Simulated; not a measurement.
# Co6Ru3, HSE06: a self-consistent calculation at fixed positions

Program: an electronic-structure code (development build), plane waves with its own PAW datasets. The cell is a known structure type with other elements put in, at an estimated volume. It was generated, and needn't be a real material.

## Input

Lengths are in Å, energies in eV and positions fractional. Keys for the starting density, mixing and convergence are left out.

```yaml
crystal:
  lattice:
    - [2.843937, 4.925843, 0.0]
    - [-2.843937, 4.925843, 0.0]
    - [0.0, 0.0, 3.356157]
  atoms:
    - { symbol: Co, position: [0.26, 0.0, 0.0] }
    - { symbol: Co, position: [0.74, 0.26, 0.0] }
    - { symbol: Co, position: [0.0, 0.74, 0.0] }
    - { symbol: Co, position: [0.4, 0.6, 0.5] }
    - { symbol: Co, position: [0.0, 0.4, 0.5] }
    - { symbol: Co, position: [0.6, 0.0, 0.5] }
    - { symbol: Ru, position: [0.0, 0.0, 0.5] }
    - { symbol: Ru, position: [0.33333, 0.33334, 0.125] }
    - { symbol: Ru, position: [0.66667, 0.66666, 0.875] }
kpoints:
  mp_grid: { grid: [2, 2, 3], shift: [0, 0, 0] }
magnetization:
  spin_polarized: false
scf:
  occupations: { method: fermi_dirac }
hamiltonian:
  pseudopotentials: { kind: paw }
  xc: hse06
basis:
  ecutwfc: 420
```

## Result

The hybrid ran on the mesh above. Its free energy and density were then corrected to a 4×4×5 mesh, by adding the change that a PBE run showed between the two meshes.

- Free energy: -48369.5074 eV per cell, -5374.3897 eV per atom (its zero depends on the PAW datasets)
- Valence electrons: 150
- k-points at the start of the run: 4
- Spin: not polarised

Electrons near each atom are the smooth valence density's integral over a sphere (radii in Å: Co 1.39, Ru 1.40). The spheres may overlap, only waves up to 11 Å⁻¹ are summed, and the values aren't ionic charges.

| Atom | Electrons |
|---|---|
| Co 1 | 18.19 |
| Co 2 | 18.19 |
| Co 3 | 18.19 |
| Co 4 | 17.85 |
| Co 5 | 17.85 |
| Co 6 | 17.85 |
| Ru 7 | 16.38 |
| Ru 8 | 16.36 |
| Ru 9 | 16.36 |

Long-wave Fourier components of the smooth valence density, as its integral over the cell times exp(-iG·r), in electrons:

| h k l | d, Å | Re | Im |
|---|---|---|---|
| 1 1 0 | 4.926 | 3.88 | 0.00 |
| 0 1 0 | 4.926 | 3.88 | 0.00 |
| 1 0 0 | 4.926 | 3.88 | 0.00 |
| 0 0 1 | 3.356 | 4.36 | 0.00 |
| 1 2 0 | 2.844 | -2.43 | 0.08 |
| 2 1 0 | 2.844 | -2.43 | -0.08 |
| 1 -1 0 | 2.844 | -2.43 | 0.08 |
| 0 1 1 | 2.774 | -8.04 | 0.00 |
| 0 1 -1 | 2.774 | 13.9 | 0.00 |
| 1 0 1 | 2.774 | -8.04 | 0.00 |
| 1 0 -1 | 2.774 | 13.9 | 0.00 |
| 1 1 1 | 2.774 | 13.9 | 0.00 |
| 1 1 -1 | 2.774 | -8.04 | 0.00 |
| 2 2 0 | 2.463 | 7.16 | 0.00 |

This state isn't known to be the ground state.
